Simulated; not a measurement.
# SePr, a composed functional: a self-consistent calculation at fixed positions

Program: an electronic-structure code (development build), plane waves with its own PAW datasets. The cell is a known structure type with other elements put in, at an estimated volume. It was generated, and needn't be a real material.

## Input

Lengths are in Å, energies in eV and positions fractional. Keys for the starting density, mixing and convergence are left out.

```yaml
crystal:
  lattice:
    - [0.0, 3.014854, 3.014854]
    - [3.014854, 0.0, 3.014854]
    - [3.014854, 3.014854, 0.0]
  atoms:
    - { symbol: Se, position: [0.5, 0.5, 0.5] }
    - { symbol: Pr, position: [0.0, 0.0, 0.0] }
kpoints:
  mp_grid: { grid: [3, 3, 3], shift: [0, 0, 0] }
magnetization:
  spin_polarized: false
scf:
  occupations: { method: fermi_dirac, width: 0.0366 }
hamiltonian:
  pseudopotentials: { kind: paw }
  xc:
    exchange: hjs_pbesol
    correlation: pbesol
    exx: { coeff: 0.16, omega: 0.169 }
basis:
  ecutwfc: 420
```

## Result

The hybrid ran on the mesh above. Its free energy and density were then corrected to a 5×5×5 mesh, by adding the change that a PBEsol run showed between the two meshes.

- Free energy: -12294.8556 eV per cell, -6147.4278 eV per atom (its zero depends on the PAW datasets)
- Valence electrons: 29
- Spin: not polarised

Electrons near each atom are the smooth valence density's integral over a sphere (radii in Å: Se 1.40, Pr 1.40). The spheres may overlap, only waves up to 11 Å⁻¹ are summed, and the values aren't ionic charges.

| Atom | Electrons |
|---|---|
| Se 1 | 15.16 |
| Pr 2 | 10.37 |

Long-wave Fourier components of the smooth valence density, as its integral over the cell times exp(-iG·r), in electrons:

| h k l | d, Å | Re | Im |
|---|---|---|---|
| 0 0 1 | 3.481 | -5.20 | 0.00 |
| 0 1 0 | 3.481 | -5.20 | 0.00 |
| 1 0 0 | 3.481 | -5.20 | 0.00 |
| 1 1 1 | 3.481 | -5.20 | 0.00 |
| 0 1 1 | 3.015 | 16.5 | 0.00 |
| 1 0 1 | 3.015 | 16.6 | 0.00 |
| 1 1 0 | 3.015 | 16.5 | 0.00 |
| 0 1 -1 | 2.132 | 11.2 | 0.00 |
| 1 0 -1 | 2.132 | 11.1 | 0.00 |
| 1 1 2 | 2.132 | 11.2 | 0.00 |
| 1 2 1 | 2.132 | 11.1 | 0.00 |
| 1 -1 0 | 2.132 | 11.2 | 0.00 |
| 2 1 1 | 2.132 | 11.2 | 0.00 |
| 0 1 2 | 1.818 | -5.23 | 0.00 |

A later search on this cell and these settings reached a lower state, so the state above isn't the ground state.
